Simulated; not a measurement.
# O2ReNa, LDA +U with spin-orbit coupling: a self-consistent calculation at fixed positions

Program: an electronic-structure code (development build), plane waves with its own PAW datasets. The cell is a known structure type with other elements put in, then strained and with its atoms displaced. It was generated, and needn't be a real material.

## Input

Lengths are in Å, energies in eV and positions fractional. Keys for the starting density, mixing and convergence are left out.

```yaml
crystal:
  lattice:
    - [0.045542, 2.853788, 0.006312]
    - [2.630262, -1.384457, 0.002056]
    - [-0.691633, 1.404074, -5.191506]
  atoms:
    - { symbol: O, position: [0.324266, 0.813573, 0.21062] }
    - { symbol: O, position: [0.768783, 0.222885, 0.789887] }
    - { symbol: Re, position: [0.977034, 0.966223, 0.001878], spin: 2, spin_axis: [-0.12755, 0.25894, -0.95743] }
    - { symbol: Na, position: [0.472679, 0.487747, 0.479668] }
kpoints:
  mp_grid: { grid: [7, 7, 4], shift: [0.5, 0.0, 0.5] }
magnetization:
  noncollinear: true
  spin_orbit: true
scf:
  occupations: { method: fermi_dirac }
hamiltonian:
  pseudopotentials: { kind: paw_fr }
  xc: lda
  hubbard:
    projectors: all-electron-ortho-atomic
    sites: [{ species: Re, l: d, u_eff: 1.66 }]
basis:
  ecutwfc: 420
```

## Result

- Free energy: -13206.8018 eV per cell, -3301.7004 eV per atom (its zero depends on the PAW datasets)
- Energy extrapolated to zero smearing: -13206.7724 eV per cell
- Valence electrons: 36
- k-points at the start of the run: 196
- Spin: spinor wavefunctions
- Total spin moment of the cell: about (0.0, 0.0, 0.0) μB

Electrons near each atom are the smooth valence density's integral over a sphere (radii in Å: O 0.95, Re 1.40, Na 1.40). The spheres may overlap, only waves up to 11 Å⁻¹ are summed, and the values aren't ionic charges. The spin moments are the program's own, under a smooth weight round each atom that overlaps its neighbours', so an atom can show some of a neighbour's spin and they needn't add up to the total.

| Atom | Electrons | Spin moment (x, y, z), μB |
|---|---|---|
| O 1 | 5.95 | 0.00, 0.00, 0.00 |
| O 2 | 5.86 | 0.00, 0.00, 0.00 |
| Re 3 | 14.86 | 0.00, 0.01, -0.01 |
| Na 4 | 8.82 | 0.00, 0.00, 0.00 |

Eigenvalues of the Hubbard occupation matrices (spin and orbital together):

- Re 3 5d: 0.31 0.31 0.36 0.36 0.47 0.47 0.80 0.80 0.87 0.88

Long-wave Fourier components of the smooth valence density, as its integral over the cell times exp(-iG·r), in electrons:

| h k l | d, Å | Re | Im |
|---|---|---|---|
| 0 0 1 | 5.193 | 6.82 | -1.15 |
| 0 1 0 | 2.627 | 2.94 | 0.76 |
| 0 0 2 | 2.597 | 5.87 | 1.44 |
| 1 0 0 | 2.509 | -0.71 | 0.27 |
| 0 1 -1 | 2.486 | 5.90 | 1.94 |
| 1 -1 1 | 2.441 | -2.05 | -1.37 |
| 1 0 1 | 2.428 | 4.87 | 4.84 |
| 1 -1 0 | 2.375 | 4.90 | 1.45 |
| 0 1 1 | 2.224 | 17.8 | 1.48 |
| 1 0 -1 | 2.121 | 16.3 | -0.66 |
| 1 -1 2 | 2.074 | 15.2 | 0.48 |
| 0 1 -2 | 1.989 | -4.87 | 2.48 |
| 1 0 2 | 1.982 | -2.02 | -1.07 |
| 1 -1 -1 | 1.957 | -1.47 | 0.04 |

This state isn't known to be the ground state.
